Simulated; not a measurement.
# Ba2Ti2Na2H6, a composed functional: a self-consistent calculation at fixed positions

Program: an electronic-structure code (development build), plane waves with its own PAW datasets. The cell is a known structure type with other elements put in, at an estimated volume. It was generated, and needn't be a real material.

## Input

Lengths are in Å, energies in eV and positions fractional. Keys for the starting density, mixing and convergence are left out.

```yaml
crystal:
  lattice:
    - [3.03076209, 5.24943171, 0.0]
    - [-3.03076209, 5.24943171, 0.0]
    - [0.0, 0.0, 6.07455244]
  atoms:
    - { symbol: Ba, position: [0.6667, 0.6666, 0.25], spin: 0.6 }
    - { symbol: Ba, position: [0.3334, 0.3333, 0.75], spin: 0.6 }
    - { symbol: Ti, position: [0.3333, 0.3334, 0.25], spin: 1.51 }
    - { symbol: Ti, position: [0.6666, 0.6667, 0.75], spin: -1.51 }
    - { symbol: Na, position: [0.0, 0.0, 0.0], spin: 0.6 }
    - { symbol: Na, position: [0.0, 0.0, 0.5], spin: 0.6 }
    - { symbol: H, position: [0.1563, 0.1562, 0.25], spin: 0.6 }
    - { symbol: H, position: [0.8438, 0.3125, 0.75], spin: 0.6 }
    - { symbol: H, position: [0.6875, 0.1563, 0.25], spin: 0.6 }
    - { symbol: H, position: [0.8437, 0.8438, 0.75], spin: 0.6 }
    - { symbol: H, position: [0.1562, 0.6875, 0.25], spin: 0.6 }
    - { symbol: H, position: [0.3125, 0.8437, 0.75], spin: 0.6 }
kpoints:
  mp_grid: { grid: [4, 4, 3], shift: [0.0, 0.0, 0.5] }
magnetization:
  spin_polarized: true
scf:
  occupations: { method: fermi_dirac, width: 0.0782 }
  lower_state_search: "off"
hamiltonian:
  pseudopotentials: { kind: paw }
  xc:
    exchange: { pbe: { weight: 1.0, kappa: 0.488, mu: 0.1804 } }
    correlation: { lda: 1.0 }
basis:
  ecutwfc: 420
```

## Result

- Free energy: -20027.7995 eV per cell, -1668.9833 eV per atom (its zero depends on the PAW datasets)
- Valence electrons: 68
- Spin: collinear
- Total spin moment of the cell: about 0.0 μB

Electrons near each atom are the smooth valence density's integral over a sphere (radii in Å: Ba 1.40, Ti 1.40, Na 1.40, H 0.66). The spheres may overlap, only waves up to 11 Å⁻¹ are summed, and the values aren't ionic charges. The spin moments are the program's own, from other spheres that don't overlap.

| Atom | Electrons | Spin moment, μB |
|---|---|---|
| Ba 1 | 7.45 | -0.08 |
| Ba 2 | 7.45 | 0.08 |
| Ti 3 | 10.96 | 0.87 |
| Ti 4 | 10.96 | -0.87 |
| Na 5 | 8.36 | 0.00 |
| Na 6 | 8.36 | 0.00 |
| H 7 | 0.68 | 0.00 |
| H 8 | 0.68 | 0.00 |
| H 9 | 0.68 | 0.00 |
| H 10 | 0.68 | 0.00 |
| H 11 | 0.68 | 0.00 |
| H 12 | 0.68 | 0.00 |

Long-wave Fourier components of the smooth valence density, as its integral over the cell times exp(-iG·r), in electrons:

| h k l | d, Å | Re | Im |
|---|---|---|---|
| 0 1 0 | 5.249 | 0.50 | 0.00 |
| 1 0 0 | 5.249 | 0.50 | 0.00 |
| 1 1 0 | 5.249 | 0.51 | 0.00 |
| 0 1 1 | 3.972 | -7.67 | 0.01 |
| 0 1 -1 | 3.972 | 7.67 | -0.01 |
| 1 0 1 | 3.972 | -7.67 | -0.01 |
| 1 0 -1 | 3.972 | 7.67 | 0.01 |
| 1 1 1 | 3.972 | 7.67 | 0.00 |
| 1 1 -1 | 3.972 | -7.67 | 0.00 |
| 0 0 2 | 3.037 | -12.7 | 0.00 |
| 1 -1 0 | 3.031 | 33.6 | 0.00 |
| 1 2 0 | 3.031 | 33.6 | 0.00 |
| 2 1 0 | 3.031 | 33.6 | 0.00 |
| 0 1 2 | 2.629 | 20.6 | 0.00 |

This state isn't known to be the ground state.
